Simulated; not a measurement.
# BaCaOsO6, PBE: a self-consistent calculation at fixed positions

Program: an electronic-structure code (development build), plane waves with its own PAW datasets. The cell is a crystal's, with a point defect. It was generated, and needn't be a real material.

## Input

Lengths are in Å, energies in eV and positions fractional. Keys for the starting density, mixing and convergence are left out.

```yaml
crystal:
  lattice:
    - [0.001187, 4.216157, 4.198041]
    - [4.225786, -0.000732, 4.19996]
    - [4.228113, 4.220403, -0.003059]
  atoms:
    - { symbol: Ba, position: [0.734373, 0.775991, 0.76424] }
    - { symbol: Ca, position: [0.519212, 0.508145, 0.480259] }
    - { symbol: Os, position: [0.010562, 3.1e-05, 0.978076] }
    - { symbol: O, position: [0.7543, 0.226192, 0.248228] }
    - { symbol: O, position: [0.235355, 0.79275, 0.230656] }
    - { symbol: O, position: [0.205601, 0.814477, 0.777038] }
    - { symbol: O, position: [0.770231, 0.219104, 0.750172] }
    - { symbol: O, position: [0.224198, 0.216853, 0.798545] }
    - { symbol: O, position: [0.78604, 0.773712, 0.211744] }
kpoints:
  mp_grid: { grid: [4, 4, 4], shift: [0.5, 0.0, 0.5] }
magnetization:
  spin_polarized: false
scf:
  occupations: { method: gaussian, width: 0.071 }
  lower_state_search: "off"
hamiltonian:
  pseudopotentials: { kind: paw }
  xc: pbe
total_charge: -1
basis:
  ecutwfc: 420
```

## Result

- Free energy: -22549.3354 eV per cell, -2505.4817 eV per atom (its zero depends on the PAW datasets)
- Energy extrapolated to zero smearing: -22549.3284 eV per cell
- Valence electrons: 73
- k-points at the start of the run: 32
- Spin: not polarised

Electrons near each atom are the smooth valence density's integral over a sphere (radii in Å: Ba 1.40, Ca 1.40, Os 1.40, O 0.95). The spheres may overlap, only waves up to 11 Å⁻¹ are summed, and the values aren't ionic charges.

| Atom | Electrons |
|---|---|
| Ba 1 | 7.39 |
| Ca 2 | 8.80 |
| Os 3 | 16.41 |
| O 4 | 5.63 |
| O 5 | 5.64 |
| O 6 | 5.95 |
| O 7 | 5.67 |
| O 8 | 5.73 |
| O 9 | 5.71 |

Long-wave Fourier components of the smooth valence density, as its integral over the cell times exp(-iG·r), in electrons:

| h k l | d, Å | Re | Im |
|---|---|---|---|
| 0 0 1 | 4.871 | 9.71 | 6.53 |
| 0 1 0 | 4.867 | 13.1 | 5.94 |
| 1 1 1 | 4.866 | 6.35 | -5.30 |
| 1 0 0 | 4.864 | 8.97 | 6.59 |
| 0 1 1 | 4.226 | 24.4 | 5.71 |
| 1 0 1 | 4.219 | 23.4 | 0.16 |
| 1 1 0 | 4.200 | 24.0 | -2.16 |
| 1 1 2 | 2.987 | 8.82 | 1.63 |
| 1 -1 0 | 2.985 | 10.1 | -2.87 |
| 1 0 -1 | 2.980 | 9.72 | -5.00 |
| 1 2 1 | 2.979 | 9.72 | 0.43 |
| 0 1 -1 | 2.978 | 9.65 | -2.50 |
| 2 1 1 | 2.975 | 8.95 | -0.01 |
| 0 1 2 | 2.548 | 0.06 | -0.31 |

This state isn't known to be the ground state.
